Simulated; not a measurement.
# Nd2Ni5Ga9, PBEsol: a self-consistent calculation at fixed positions

Program: an electronic-structure code (development build), plane waves with its own PAW datasets. The cell is a known structure type with other elements put in, then strained and with its atoms displaced. It was generated, and needn't be a real material.

## Input

Lengths are in Å, energies in eV and positions fractional. Keys for the starting density, mixing and convergence are left out.

```yaml
crystal:
  lattice:
    - [0.045017, 5.983213, -0.003595]
    - [6.004277, 0.045017, 0.025374]
    - [2.996818, 3.018058, -6.594282]
  atoms:
    - { symbol: Nd, position: [0.501409, 0.973223, 0.0281] }
    - { symbol: Nd, position: [0.98404, 0.531706, 0.971658] }
    - { symbol: Ni, position: [0.153809, 0.174279, 0.64457] }
    - { symbol: Ni, position: [0.822993, 0.802547, 0.37917] }
    - { symbol: Ni, position: [0.745948, 0.253834, 0.512475] }
    - { symbol: Ni, position: [0.249268, 0.723768, 0.490156] }
    - { symbol: Ni, position: [0.490588, 0.481316, 0.015085] }
    - { symbol: Ga, position: [0.452168, 0.435807, 0.689545] }
    - { symbol: Ga, position: [0.452945, 0.852656, 0.684424] }
    - { symbol: Ga, position: [0.885312, 0.862962, 0.687449] }
    - { symbol: Ga, position: [0.836382, 0.430071, 0.725261] }
    - { symbol: Ga, position: [0.570187, 0.185777, 0.281736] }
    - { symbol: Ga, position: [0.576369, 0.514451, 0.306302] }
    - { symbol: Ga, position: [0.127338, 0.504231, 0.348243] }
    - { symbol: Ga, position: [0.152279, 0.121653, 0.305128] }
    - { symbol: Ga, position: [0.983207, 0.982109, 0.009852] }
kpoints:
  mp_grid: { grid: [4, 4, 3], shift: [0.5, 0.5, 0.0] }
magnetization:
  spin_polarized: false
scf:
  occupations: { method: fermi_dirac }
  lower_state_search: "off"
hamiltonian:
  pseudopotentials: { kind: paw }
  xc: pbesol
basis:
  ecutwfc: 420
```

## Result

- Free energy: -77186.9138 eV per cell, -4824.1821 eV per atom (its zero depends on the PAW datasets)
- Energy extrapolated to zero smearing: -77186.3196 eV per cell
- Valence electrons: 235
- k-points at the start of the run: 24
- Spin: not polarised

Electrons near each atom are the smooth valence density's integral over a sphere (radii in Å: Nd 1.40, Ni 1.38, Ga 1.40). The spheres may overlap, only waves up to 11 Å⁻¹ are summed, and the values aren't ionic charges.

| Atom | Electrons |
|---|---|
| Nd 1 | 11.76 |
| Nd 2 | 11.84 |
| Ni 3 | 17.77 |
| Ni 4 | 17.63 |
| Ni 5 | 17.99 |
| Ni 6 | 17.88 |
| Ni 7 | 17.78 |
| Ga 8 | 12.43 |
| Ga 9 | 12.25 |
| Ga 10 | 12.52 |
| Ga 11 | 12.53 |
| Ga 12 | 12.65 |
| Ga 13 | 12.77 |
| Ga 14 | 12.52 |
| Ga 15 | 12.42 |
| Ga 16 | 12.19 |

Long-wave Fourier components of the smooth valence density, as its integral over the cell times exp(-iG·r), in electrons:

| h k l | d, Å | Re | Im |
|---|---|---|---|
| 0 0 1 | 6.605 | -37.5 | 0.64 |
| 0 1 0 | 5.483 | -11.8 | -4.55 |
| 1 0 1 | 5.452 | -10.7 | 9.97 |
| 0 1 1 | 5.448 | -3.11 | 1.35 |
| 1 0 0 | 5.447 | -2.10 | 5.88 |
| 1 1 1 | 4.270 | 12.7 | 1.71 |
| 1 -1 0 | 4.206 | 16.4 | -8.32 |
| 1 1 0 | 3.594 | 23.8 | 3.45 |
| 1 1 2 | 3.578 | 10.9 | 2.40 |
| 0 1 -1 | 3.565 | -4.63 | -0.89 |
| 1 -1 1 | 3.559 | 9.28 | -7.38 |
| 1 0 2 | 3.549 | -5.94 | 10.4 |
| 1 0 -1 | 3.544 | -14.1 | -4.35 |
| 1 -1 -1 | 3.537 | 20.9 | -1.89 |

This state isn't known to be the ground state.
